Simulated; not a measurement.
# ScP, HSE06: a self-consistent calculation at fixed positions

Program: an electronic-structure code (development build), plane waves with its own PAW datasets. The cell is a known structure type with other elements put in, at an estimated volume. It was generated, and needn't be a real material.

## Input

Lengths are in Å, energies in eV and positions fractional. Keys for the starting density, mixing and convergence are left out.

```yaml
crystal:
  lattice:
    - [0.0, 2.693777, 2.693777]
    - [2.693777, 0.0, 2.693777]
    - [2.693777, 2.693777, 0.0]
  atoms:
    - { symbol: Sc, position: [0.0, 0.0, 0.0] }
    - { symbol: P, position: [0.5, 0.5, 0.5] }
kpoints:
  mp_grid: { grid: [4, 4, 4], shift: [0, 0, 0] }
magnetization:
  spin_polarized: false
scf:
  occupations: { method: fermi_dirac }
hamiltonian:
  pseudopotentials: { kind: paw }
  xc: hse06
basis:
  ecutwfc: 420
```

## Result

The hybrid ran on the mesh above. Its free energy and density were then corrected to a 6×6×6 mesh, by adding the change that a PBE run showed between the two meshes.

- Free energy: -2895.4158 eV per cell, -1447.7079 eV per atom (its zero depends on the PAW datasets)
- Valence electrons: 16
- k-points at the start of the run: 8
- Spin: not polarised

Electrons near each atom are the smooth valence density's integral over a sphere (radii in Å: Sc 1.40, P 1.39). The spheres may overlap, only waves up to 11 Å⁻¹ are summed, and the values aren't ionic charges.

| Atom | Electrons |
|---|---|
| Sc 1 | 9.45 |
| P 2 | 4.66 |

Long-wave Fourier components of the smooth valence density, as its integral over the cell times exp(-iG·r), in electrons:

| h k l | d, Å | Re | Im |
|---|---|---|---|
| 0 0 1 | 3.111 | 4.43 | 0.00 |
| 0 1 0 | 3.111 | 4.43 | 0.00 |
| 1 0 0 | 3.111 | 4.43 | 0.00 |
| 1 1 1 | 3.111 | 4.43 | 0.00 |
| 0 1 1 | 2.694 | 7.02 | 0.00 |
| 1 0 1 | 2.694 | 7.02 | 0.00 |
| 1 1 0 | 2.694 | 7.02 | 0.00 |
| 1 2 1 | 1.905 | 3.92 | 0.00 |
| 2 1 1 | 1.905 | 3.92 | 0.00 |
| 0 1 -1 | 1.905 | 3.92 | 0.00 |
| 1 0 -1 | 1.905 | 3.92 | 0.00 |
| 1 1 2 | 1.905 | 3.92 | 0.00 |
| 1 -1 0 | 1.905 | 3.92 | 0.00 |
| 0 1 2 | 1.624 | 3.03 | 0.00 |

This state isn't known to be the ground state.
